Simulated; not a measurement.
# Lu2Si2O7, PBE: a self-consistent calculation at fixed positions

Program: an electronic-structure code (development build), plane waves with its own PAW datasets. The cell matches entry 8100597 of the Crystallography Open Database, at 1.020 times its volume per atom.

## Input

Lengths are in Å, energies in eV and positions fractional. Keys for the starting density, mixing and convergence are left out.

```yaml
crystal:
  lattice:
    - [3.403404, 4.446772, 0.0]
    - [3.403404, -4.446772, 0.0]
    - [0.985216, 0.0, -4.639058]
  atoms:
    - { symbol: Lu, position: [0.30718, 0.69282, 0.0] }
    - { symbol: Lu, position: [0.69282, 0.30718, 0.0] }
    - { symbol: Si, position: [0.2196, 0.2196, 0.5879] }
    - { symbol: Si, position: [0.7804, 0.7804, 0.4121] }
    - { symbol: O, position: [0.0, 0.0, 0.5] }
    - { symbol: O, position: [0.3832, 0.3832, 0.2844] }
    - { symbol: O, position: [0.6168, 0.6168, 0.7156] }
    - { symbol: O, position: [0.3877, 0.0857, 0.78] }
    - { symbol: O, position: [0.9143, 0.6123, 0.22] }
    - { symbol: O, position: [0.6123, 0.9143, 0.22] }
    - { symbol: O, position: [0.0857, 0.3877, 0.78] }
kpoints:
  mp_grid: { grid: [4, 4, 4], shift: [0.5, 0.5, 0.0] }
magnetization:
  spin_polarized: false
scf:
  occupations: { method: fermi_dirac }
  lower_state_search: "off"
hamiltonian:
  pseudopotentials: { kind: paw }
  xc: pbe
basis:
  ecutwfc: 420
```

## Result

- Free energy: -34726.2761 eV per cell, -3156.9342 eV per atom (its zero depends on the PAW datasets)
- Energy extrapolated to zero smearing: -34726.2761 eV per cell
- Valence electrons: 100
- k-points at the start of the run: 22
- Spin: not polarised

Electrons near each atom are the smooth valence density's integral over a sphere (radii in Å: Lu 1.40, Si 1.40, O 0.95). The spheres may overlap, only waves up to 11 Å⁻¹ are summed, and the values aren't ionic charges.

| Atom | Electrons |
|---|---|
| Lu 1 | 23.02 |
| Lu 2 | 23.02 |
| Si 3 | 7.10 |
| Si 4 | 7.10 |
| O 5 | 5.97 |
| O 6 | 5.89 |
| O 7 | 5.89 |
| O 8 | 5.86 |
| O 9 | 5.86 |
| O 10 | 5.86 |
| O 11 | 5.86 |

Long-wave Fourier components of the smooth valence density, as its integral over the cell times exp(-iG·r), in electrons:

| h k l | d, Å | Re | Im |
|---|---|---|---|
| 0 1 0 | 5.330 | -15.9 | 0.00 |
| 1 0 0 | 5.330 | -15.9 | 0.00 |
| 0 0 1 | 4.639 | 34.2 | 0.00 |
| 1 -1 0 | 4.447 | -17.5 | 0.00 |
| 0 1 1 | 3.829 | -10.8 | 0.00 |
| 1 0 1 | 3.829 | -10.8 | 0.00 |
| 1 1 0 | 3.329 | 20.7 | 0.00 |
| 0 1 -1 | 3.242 | -21.8 | 0.00 |
| 1 0 -1 | 3.242 | -21.8 | 0.00 |
| 1 -1 1 | 3.210 | -36.6 | 0.00 |
| 1 -1 -1 | 3.210 | -36.6 | 0.00 |
| 1 1 1 | 3.018 | 40.1 | 0.00 |
| 1 -2 0 | 2.708 | 25.3 | 0.00 |
| 2 -1 0 | 2.708 | 25.3 | 0.00 |

This state isn't known to be the ground state.
